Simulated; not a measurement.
# Be2Te2, PBE: a self-consistent calculation at fixed positions

Program: an electronic-structure code (development build), plane waves with its own PAW datasets. The cell is disordered. It was generated, and needn't be a real material.

## Input

Lengths are in Å, energies in eV and positions fractional. Keys for the starting density, mixing and convergence are left out.

```yaml
crystal:
  lattice:
    - [4.213288, -0.253088, 0.608112]
    - [0.393267, 4.620843, -0.686841]
    - [-0.649765, 0.299457, 4.829686]
  atoms:
    - { symbol: Be, position: [0.147131, 0.52265, 0.63584] }
    - { symbol: Be, position: [0.038673, 0.939758, 0.083333] }
    - { symbol: Te, position: [0.638083, 0.435917, 0.031923] }
    - { symbol: Te, position: [0.534598, 0.997141, 0.492169] }
kpoints:
  mp_grid: { grid: [4, 4, 4], shift: [0.5, 0.0, 0.5] }
magnetization:
  spin_polarized: false
scf:
  occupations: { method: fermi_dirac, width: 0.1157 }
  lower_state_search: "off"
hamiltonian:
  pseudopotentials: { kind: paw }
  xc: pbe
basis:
  ecutwfc: 420
```

## Result

- Free energy: -14142.3080 eV per cell, -3535.5770 eV per atom (its zero depends on the PAW datasets)
- Energy extrapolated to zero smearing: -14142.2728 eV per cell
- Valence electrons: 36
- k-points at the start of the run: 32
- Spin: not polarised

Electrons near each atom are the smooth valence density's integral over a sphere (radii in Å: Be 1.31, Te 1.40). The spheres may overlap, only waves up to 11 Å⁻¹ are summed, and the values aren't ionic charges.

| Atom | Electrons |
|---|---|
| Be 1 | 1.18 |
| Be 2 | 1.20 |
| Te 3 | 13.97 |
| Te 4 | 13.97 |

Long-wave Fourier components of the smooth valence density, as its integral over the cell times exp(-iG·r), in electrons:

| h k l | d, Å | Re | Im |
|---|---|---|---|
| 0 0 1 | 4.860 | 0.01 | -2.85 |
| 0 1 0 | 4.667 | 0.94 | -4.08 |
| 1 0 0 | 4.264 | -17.9 | 10.7 |
| 0 1 -1 | 3.539 | -18.5 | -4.73 |
| 0 1 1 | 3.216 | -18.9 | -3.18 |
| 1 0 1 | 3.215 | 5.52 | 7.21 |
| 1 0 -1 | 3.195 | 1.79 | 3.72 |
| 1 1 0 | 3.154 | -0.57 | -1.99 |
| 1 -1 0 | 3.142 | -6.53 | -6.97 |
| 1 -1 1 | 2.725 | 9.26 | -10.6 |
| 1 1 -1 | 2.721 | 17.0 | -4.22 |
| 1 1 1 | 2.576 | 14.4 | -6.42 |
| 1 -1 -1 | 2.559 | 11.9 | -9.25 |
| 0 0 2 | 2.430 | 14.5 | -2.46 |

This state isn't known to be the ground state.
